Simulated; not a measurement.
# DyAg2In, r2SCAN: a self-consistent calculation at fixed positions

Program: an electronic-structure code (development build), plane waves with its own PAW datasets. The cell matches entry 1509789 of the Crystallography Open Database, at 0.976 times its volume per atom.

## Input

Lengths are in Å, energies in eV and positions fractional. Keys for the starting density, mixing and convergence are left out.

```yaml
crystal:
  lattice:
    - [0.0, 3.407299, 3.407299]
    - [3.407299, 0.0, 3.407299]
    - [3.407299, 3.407299, 0.0]
  atoms:
    - { symbol: Dy, position: [0.0, 0.0, 0.0] }
    - { symbol: Ag, position: [0.25, 0.25, 0.25] }
    - { symbol: Ag, position: [0.75, 0.75, 0.75] }
    - { symbol: In, position: [0.5, 0.5, 0.5] }
kpoints:
  mp_grid: { grid: [5, 5, 5], shift: [0.0, 0.0, 0.0] }
magnetization:
  spin_polarized: false
scf:
  occupations: { method: fermi_dirac }
  lower_state_search: "off"
hamiltonian:
  pseudopotentials: { kind: paw }
  xc: r2scan
basis:
  ecutwfc: 500
```

## Result

- Free energy: -31434.2592 eV per cell, -7858.5648 eV per atom (its zero depends on the PAW datasets)
- Energy extrapolated to zero smearing: -31434.0781 eV per cell
- Valence electrons: 71
- k-points at the start of the run: 10
- Spin: not polarised

Electrons near each atom are the smooth valence density's integral over a sphere (radii in Å: Dy 1.40, Ag 1.40, In 1.40). The spheres may overlap, only waves up to 11 Å⁻¹ are summed, and the values aren't ionic charges.

| Atom | Electrons |
|---|---|
| Dy 1 | 17.95 |
| Ag 2 | 18.21 |
| Ag 3 | 18.21 |
| In 4 | 11.56 |

Long-wave Fourier components of the smooth valence density, as its integral over the cell times exp(-iG·r), in electrons:

| h k l | d, Å | Re | Im |
|---|---|---|---|
| 1 1 1 | 3.934 | 5.59 | 0.00 |
| 0 1 0 | 3.934 | 5.59 | 0.00 |
| 1 0 0 | 3.934 | 5.59 | 0.00 |
| 0 0 1 | 3.934 | 5.59 | 0.00 |
| 0 1 1 | 3.407 | -5.38 | 0.00 |
| 1 0 1 | 3.407 | -5.38 | 0.00 |
| 1 1 0 | 3.407 | -5.38 | 0.00 |
| 1 1 2 | 2.409 | 37.4 | 0.00 |
| 1 -1 0 | 2.409 | 37.4 | 0.00 |
| 0 1 -1 | 2.409 | 37.4 | 0.00 |
| 1 0 -1 | 2.409 | 37.4 | 0.00 |
| 1 2 1 | 2.409 | 37.4 | 0.00 |
| 2 1 1 | 2.409 | 37.4 | 0.00 |
| 0 1 2 | 2.055 | 4.05 | 0.00 |

A later search on this cell and these settings reached a state 68 meV per atom lower, so the state above isn't the ground state.
